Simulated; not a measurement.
# Ni2Na2Br5, PBE: a self-consistent calculation at fixed positions

Program: an electronic-structure code (development build), plane waves with its own PAW datasets. The cell is a crystal's, with a point defect. It was generated, and needn't be a real material.

## Input

Lengths are in Å, energies in eV and positions fractional. Keys for the starting density, mixing and convergence are left out.

```yaml
crystal:
  lattice:
    - [3.745284, -0.04777, 0.0205]
    - [1.951907, -6.376037, 0.019461]
    - [-0.050035, 0.013549, -9.058784]
  atoms:
    - { symbol: Ni, position: [0.955272, 0.02287, 0.014099] }
    - { symbol: Ni, position: [0.006107, 0.016782, 0.511002] }
    - { symbol: Na, position: [0.171364, 0.478188, 0.741342] }
    - { symbol: Na, position: [0.743901, 0.497989, 0.272686] }
    - { symbol: Br, position: [0.895711, 0.127317, 0.756203] }
    - { symbol: Br, position: [0.073408, 0.873542, 0.246791] }
    - { symbol: Br, position: [0.324561, 0.266752, 0.448104] }
    - { symbol: Br, position: [0.354773, 0.265109, 0.081576] }
    - { symbol: Br, position: [0.597376, 0.738652, 0.55932] }
kpoints:
  mp_grid: { grid: [5, 3, 2], shift: [0.0, 0.0, 0.0] }
magnetization:
  spin_polarized: false
scf:
  occupations: { method: fermi_dirac }
  lower_state_search: "off"
hamiltonian:
  pseudopotentials: { kind: paw }
  xc: pbe
basis:
  ecutwfc: 420
```

## Result

- Free energy: -28573.3890 eV per cell, -3174.8210 eV per atom (its zero depends on the PAW datasets)
- Energy extrapolated to zero smearing: -28573.2296 eV per cell
- Valence electrons: 89
- k-points at the start of the run: 16
- Spin: not polarised

Electrons near each atom are the smooth valence density's integral over a sphere (radii in Å: Ni 1.38, Na 1.40, Br 1.40). The spheres may overlap, only waves up to 11 Å⁻¹ are summed, and the values aren't ionic charges.

| Atom | Electrons |
|---|---|
| Ni 1 | 17.44 |
| Ni 2 | 17.49 |
| Na 3 | 8.22 |
| Na 4 | 8.29 |
| Br 5 | 6.19 |
| Br 6 | 6.18 |
| Br 7 | 6.17 |
| Br 8 | 6.15 |
| Br 9 | 6.14 |

Long-wave Fourier components of the smooth valence density, as its integral over the cell times exp(-iG·r), in electrons:

| h k l | d, Å | Re | Im |
|---|---|---|---|
| 0 0 1 | 9.058 | -7.79 | -3.15 |
| 0 1 0 | 6.351 | 23.5 | -11.2 |
| 0 1 -1 | 5.207 | -0.15 | -5.15 |
| 0 1 1 | 5.193 | 4.49 | -5.16 |
| 0 0 2 | 4.529 | 16.3 | -7.95 |
| 0 1 -2 | 3.692 | 35.0 | 0.61 |
| 0 1 2 | 3.683 | 37.9 | -10.3 |
| 1 1 0 | 3.616 | 24.4 | 0.66 |
| 1 0 0 | 3.567 | 30.8 | 0.73 |
| 1 1 -1 | 3.372 | 10.2 | 10.8 |
| 1 1 1 | 3.345 | -5.02 | 4.66 |
| 1 0 -1 | 3.330 | -4.96 | -0.85 |
| 1 0 1 | 3.308 | 8.43 | 6.00 |
| 0 2 0 | 3.175 | 30.7 | -3.97 |

This state isn't known to be the ground state.
